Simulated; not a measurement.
# Ni2GdSi2, r2SCAN: a self-consistent calculation at fixed positions

Program: an electronic-structure code (development build), plane waves with its own PAW datasets. The cell is a known structure type with other elements put in, at an estimated volume. It was generated, and needn't be a real material.

## Input

Lengths are in Å, energies in eV and positions fractional. Keys for the starting density, mixing and convergence are left out.

```yaml
crystal:
  lattice:
    - [0.0, 4.10228534, 0.0]
    - [4.10228534, 0.0, 0.0]
    - [2.05114218, 2.05114218, -4.6960412]
  atoms:
    - { symbol: Ni, position: [0.75, 0.25, 0.5] }
    - { symbol: Ni, position: [0.25, 0.75, 0.5] }
    - { symbol: Gd, position: [0.0, 0.0, 0.0] }
    - { symbol: Si, position: [0.375, 0.375, 0.25] }
    - { symbol: Si, position: [0.625, 0.625, 0.75] }
kpoints:
  mp_grid: { grid: [5, 5, 4], shift: [0.5, 0.5, 0.5] }
magnetization:
  spin_polarized: false
scf:
  occupations: { method: fermi_dirac }
  lower_state_search: standard
hamiltonian:
  pseudopotentials: { kind: paw }
  xc: r2scan
basis:
  ecutwfc: 500
```

## Result

- Free energy: -22310.8424 eV per cell, -4462.1685 eV per atom (its zero depends on the PAW datasets)
- Energy extrapolated to zero smearing: -22310.7343 eV per cell
- Valence electrons: 62
- k-points at the start of the run: 30
- Spin: not polarised

Electrons near each atom are the smooth valence density's integral over a sphere (radii in Å: Ni 1.38, Gd 1.40, Si 1.40). The spheres may overlap, only waves up to 11 Å⁻¹ are summed, and the values aren't ionic charges.

| Atom | Electrons |
|---|---|
| Ni 1 | 17.85 |
| Ni 2 | 17.85 |
| Gd 3 | 15.85 |
| Si 4 | 3.61 |
| Si 5 | 3.61 |

Long-wave Fourier components of the smooth valence density, as its integral over the cell times exp(-iG·r), in electrons:

| h k l | d, Å | Re | Im |
|---|---|---|---|
| 0 0 1 | 4.696 | -17.9 | 0.00 |
| 0 1 0 | 3.759 | 9.87 | 0.00 |
| 0 1 1 | 3.759 | 9.87 | 0.00 |
| 1 0 0 | 3.759 | 9.87 | 0.00 |
| 1 0 1 | 3.759 | 9.87 | 0.00 |
| 1 1 1 | 2.901 | -14.7 | 0.00 |
| 1 -1 0 | 2.901 | -14.7 | 0.00 |
| 0 1 -1 | 2.489 | 9.48 | 0.00 |
| 1 0 -1 | 2.489 | 9.48 | 0.00 |
| 0 1 2 | 2.489 | 9.48 | 0.00 |
| 1 0 2 | 2.489 | 9.48 | 0.00 |
| 1 1 0 | 2.468 | 33.1 | 0.00 |
| 1 -1 1 | 2.468 | 33.1 | 0.00 |
| 1 -1 -1 | 2.468 | 33.1 | 0.00 |

This state isn't known to be the ground state.
